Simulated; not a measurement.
# Ir2Ti2O6, r2SCAN: a self-consistent calculation at fixed positions

Program: an electronic-structure code (development build), plane waves with its own PAW datasets. The cell is a slab in vacuum. It was generated, and needn't be a real material.

## Input

Lengths are in Å, energies in eV and positions fractional. Keys for the starting density, mixing and convergence are left out.

```yaml
crystal:
  lattice:
    - [5.308619, 0.0, 0.0]
    - [-0.073421, 5.621786, 0.0]
    - [0.0, 0.0, 19.25534448]
  atoms:
    - { symbol: Ir, position: [0.97849, 0.724039, 0.54323728], spin: 1.0 }
    - { symbol: Ir, position: [0.504155, 0.829667, 0.46096548], spin: 1.0 }
    - { symbol: Ti, position: [0.006011, 0.319843, 0.46124458], spin: 1.0 }
    - { symbol: Ti, position: [0.500894, 0.283849, 0.5302728], spin: 1.0 }
    - { symbol: O, position: [0.19798, 0.368982, 0.55126962], spin: 0.0 }
    - { symbol: O, position: [0.115864, 0.678832, 0.44143588], spin: 0.0 }
    - { symbol: O, position: [0.725598, 0.526842, 0.50546335], spin: 0.0 }
    - { symbol: O, position: [0.366671, 0.147555, 0.44602029], spin: 0.0 }
    - { symbol: O, position: [0.336834, 0.914293, 0.55856412], spin: 0.0 }
    - { symbol: O, position: [0.843737, 0.996791, 0.49907017], spin: 0.0 }
kpoints:
  mp_grid: { grid: [4, 3, 1], shift: [0.0, 0.0, 0.0] }
magnetization:
  spin_polarized: true
scf:
  occupations: { method: gaussian, width: 0.0156 }
hamiltonian:
  pseudopotentials: { kind: paw }
  xc: r2scan
efield:
  axis: 3
  dipole_correction: true
basis:
  ecutwfc: 500
```

## Result

- Free energy: -32312.3163 eV per cell, -3231.2316 eV per atom (its zero depends on the PAW datasets)
- Energy extrapolated to zero smearing: -32312.3163 eV per cell
- Valence electrons: 94
- k-points at the start of the run: 7
- Spin: collinear
- Total spin moment of the cell: about 2.0 μB

Electrons near each atom are the smooth valence density's integral over a sphere (radii in Å: Ir 1.40, Ti 1.40, O 0.95). The spheres may overlap, only waves up to 11 Å⁻¹ are summed, and the values aren't ionic charges. The spin moments are the program's own, from other spheres that don't overlap.

| Atom | Electrons | Spin moment, μB |
|---|---|---|
| Ir 1 | 16.27 | 0.21 |
| Ir 2 | 15.87 | 0.10 |
| Ti 3 | 11.02 | 0.70 |
| Ti 4 | 11.91 | 0.06 |
| O 5 | 5.76 | 0.00 |
| O 6 | 5.58 | 0.06 |
| O 7 | 5.89 | -0.01 |
| O 8 | 5.73 | -0.01 |
| O 9 | 5.54 | 0.01 |
| O 10 | 5.73 | -0.03 |

Long-wave Fourier components of the smooth valence density, as its integral over the cell times exp(-iG·r), in electrons:

| h k l | d, Å | Re | Im |
|---|---|---|---|
| 0 0 1 | 19.255 | -89.7 | -0.09 |
| 0 0 2 | 9.628 | 77.7 | 0.15 |
| 0 0 3 | 6.418 | -60.2 | -0.17 |
| 0 1 0 | 5.622 | 0.34 | 8.56 |
| 0 1 1 | 5.396 | -0.72 | -9.40 |
| 0 1 -1 | 5.396 | 0.31 | -6.30 |
| 1 0 0 | 5.308 | 1.47 | -6.13 |
| 1 0 1 | 5.117 | -1.32 | 7.26 |
| 1 0 -1 | 5.117 | -1.26 | 2.83 |
| 0 1 2 | 4.855 | 0.75 | 8.88 |
| 0 1 -2 | 4.855 | -1.04 | 2.92 |
| 0 0 4 | 4.814 | 40.3 | 0.11 |
| 1 0 2 | 4.649 | 0.87 | -6.06 |
| 1 0 -2 | 4.649 | 0.76 | 2.02 |

This state isn't known to be the ground state.
